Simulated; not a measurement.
# PdMn3ReO2H2Li2, r2SCAN +U: a self-consistent calculation at fixed positions

Program: an electronic-structure code (development build), plane waves with its own PAW datasets. The cell is a stack of two films. It was generated, and needn't be a real material.

## Input

Lengths are in Å, energies in eV and positions fractional. Keys for the starting density, mixing and convergence are left out.

```yaml
crystal:
  lattice:
    - [3.739954, -0.060329, 0.034437]
    - [0.066599, -4.136455, 0.0769]
    - [0.076772, -0.155297, 8.762908]
  atoms:
    - { symbol: Pd, position: [0.301255, 0.150591, 0.370077], spin: 1.0 }
    - { symbol: Mn, position: [0.810134, 0.147917, 0.122503], spin: 4.5 }
    - { symbol: Mn, position: [0.304987, 0.644592, 0.119322], spin: 4.5 }
    - { symbol: Mn, position: [0.81208, 0.643785, 0.36627], spin: 4.5 }
    - { symbol: Re, position: [0.804005, 0.641797, 0.12365], spin: 2.0 }
    - { symbol: O, position: [0.206458, 0.854895, 0.860623] }
    - { symbol: O, position: [0.72432, 0.47224, 0.656252] }
    - { symbol: H, position: [0.213739, 0.075131, 0.865254] }
    - { symbol: H, position: [0.713321, 0.256522, 0.658829] }
    - { symbol: Li, position: [0.212407, 0.671709, 0.657763] }
    - { symbol: Li, position: [0.711199, 0.669889, 0.860581] }
kpoints:
  mp_grid: { grid: [5, 4, 2], shift: [0.0, 0.0, 0.5] }
magnetization:
  spin_polarized: true
scf:
  occupations: { method: fermi_dirac }
hamiltonian:
  pseudopotentials: { kind: paw }
  xc: r2scan
  hubbard:
    projectors: all-electron-ortho-atomic
    sites:
      - { species: Mn, l: d, u_eff: 2.16 }
      - { species: Pd, l: d, u_eff: 1.19 }
basis:
  ecutwfc: 500
```

## Result

- Free energy: -31144.4621 eV per cell, -2831.3147 eV per atom (its zero depends on the PAW datasets)
- Energy extrapolated to zero smearing: -31144.4225 eV per cell
- Valence electrons: 98
- k-points at the start of the run: 20
- Spin: collinear
- Total spin moment of the cell: about 3.0 μB

Electrons near each atom are the smooth valence density's integral over a sphere (radii in Å: Pd 1.40, Mn 1.40, Re 1.40, O 0.95, H 0.66, Li 1.40). The spheres may overlap, only waves up to 11 Å⁻¹ are summed, and the values aren't ionic charges. The spin moments are the program's own, from other spheres that don't overlap.

| Atom | Electrons | Spin moment, μB |
|---|---|---|
| Pd 1 | 17.26 | 0.07 |
| Mn 2 | 15.56 | -3.04 |
| Mn 3 | 17.09 | 1.84 |
| Mn 4 | 14.53 | 3.70 |
| Re 5 | 16.50 | -0.06 |
| O 6 | 5.91 | 0.01 |
| O 7 | 5.91 | 0.00 |
| H 8 | 1.21 | 0.00 |
| H 9 | 1.27 | 0.00 |
| Li 10 | 3.16 | 0.00 |
| Li 11 | 3.53 | 0.00 |

Long-wave Fourier components of the smooth valence density, as its integral over the cell times exp(-iG·r), in electrons:

| h k l | d, Å | Re | Im |
|---|---|---|---|
| 0 0 1 | 8.758 | 10.3 | -37.2 |
| 0 0 2 | 4.379 | -5.61 | -8.72 |
| 0 1 0 | 4.133 | -9.80 | 12.4 |
| 0 1 1 | 3.790 | -0.88 | 11.8 |
| 1 0 0 | 3.738 | 4.34 | 7.46 |
| 0 1 -1 | 3.687 | 0.07 | 9.42 |
| 1 0 1 | 3.459 | 8.07 | 1.34 |
| 1 0 -1 | 3.417 | -1.52 | 5.94 |
| 0 1 2 | 3.061 | 5.00 | 12.6 |
| 0 1 -2 | 2.953 | -1.39 | -14.3 |
| 0 0 3 | 2.919 | -1.06 | -30.1 |
| 1 0 2 | 2.867 | 14.3 | -2.77 |
| 1 0 -2 | 2.819 | -14.8 | 0.18 |
| 1 1 0 | 2.817 | -2.46 | -9.26 |

This state isn't known to be the ground state.
